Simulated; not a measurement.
# In2Eu2O4, r2SCAN: a self-consistent calculation at fixed positions

Program: an electronic-structure code (development build), plane waves with its own PAW datasets. The cell is a known structure type with other elements put in, at an estimated volume. It was generated, and needn't be a real material.

## Input

Lengths are in Å, energies in eV and positions fractional. Keys for the starting density, mixing and convergence are left out.

```yaml
crystal:
  lattice:
    - [0.0, 4.914391, 0.0]
    - [4.914391, 0.0, 0.0]
    - [2.457196, 2.457196, -5.246657]
  atoms:
    - { symbol: In, position: [0.0, 0.0, 0.0] }
    - { symbol: In, position: [0.75, 0.25, 0.5] }
    - { symbol: Eu, position: [0.5, 0.5, 0.0] }
    - { symbol: Eu, position: [0.25, 0.75, 0.5] }
    - { symbol: O, position: [0.25, 0.25, 0.5] }
    - { symbol: O, position: [0.0, 0.5, 0.0] }
    - { symbol: O, position: [0.5, 0.0, 0.0] }
    - { symbol: O, position: [0.75, 0.75, 0.5] }
kpoints:
  mp_grid: { grid: [4, 4, 4], shift: [0.0, 0.0, 0.0] }
magnetization:
  spin_polarized: false
scf:
  occupations: { method: fermi_dirac, width: 0.1012 }
  lower_state_search: standard
hamiltonian:
  pseudopotentials: { kind: paw }
  xc: r2scan
basis:
  ecutwfc: 500
```

## Result

- Free energy: -31049.6067 eV per cell, -3881.2008 eV per atom (its zero depends on the PAW datasets)
- Energy extrapolated to zero smearing: -31049.4763 eV per cell
- Valence electrons: 84
- k-points at the start of the run: 36 (the crystal's symmetry wasn't imposed)
- Spin: not polarised

Electrons near each atom are the smooth valence density's integral over a sphere (radii in Å: In 1.40, Eu 1.40, O 0.95). The spheres may overlap, only waves up to 11 Å⁻¹ are summed, and the values aren't ionic charges.

| Atom | Electrons |
|---|---|
| In 1 | 11.40 |
| In 2 | 11.40 |
| Eu 3 | 14.75 |
| Eu 4 | 14.75 |
| O 5 | 5.63 |
| O 6 | 5.63 |
| O 7 | 5.63 |
| O 8 | 5.63 |

Long-wave Fourier components of the smooth valence density, as its integral over the cell times exp(-iG·r), in electrons:

| h k l | d, Å | Re | Im |
|---|---|---|---|
| 0 1 1 | 4.450 | -2.77 | -2.77 |
| 1 0 1 | 4.450 | -2.77 | 2.77 |
| 0 1 0 | 4.450 | -2.77 | 2.77 |
| 1 0 0 | 4.450 | -2.77 | -2.77 |
| 1 1 2 | 2.897 | 15.7 | 0.00 |
| 1 -1 1 | 2.897 | 15.7 | 0.00 |
| 1 -1 -1 | 2.897 | 15.7 | 0.00 |
| 1 1 0 | 2.897 | 15.7 | 0.00 |
| 0 1 2 | 2.850 | -1.98 | 1.98 |
| 1 0 2 | 2.850 | -1.99 | -1.99 |
| 0 1 -1 | 2.850 | -1.99 | -1.99 |
| 1 0 -1 | 2.850 | -1.98 | 1.98 |
| 0 0 2 | 2.623 | 47.0 | 0.00 |
| 0 2 1 | 2.457 | 43.8 | 0.00 |

This state isn't known to be the ground state.
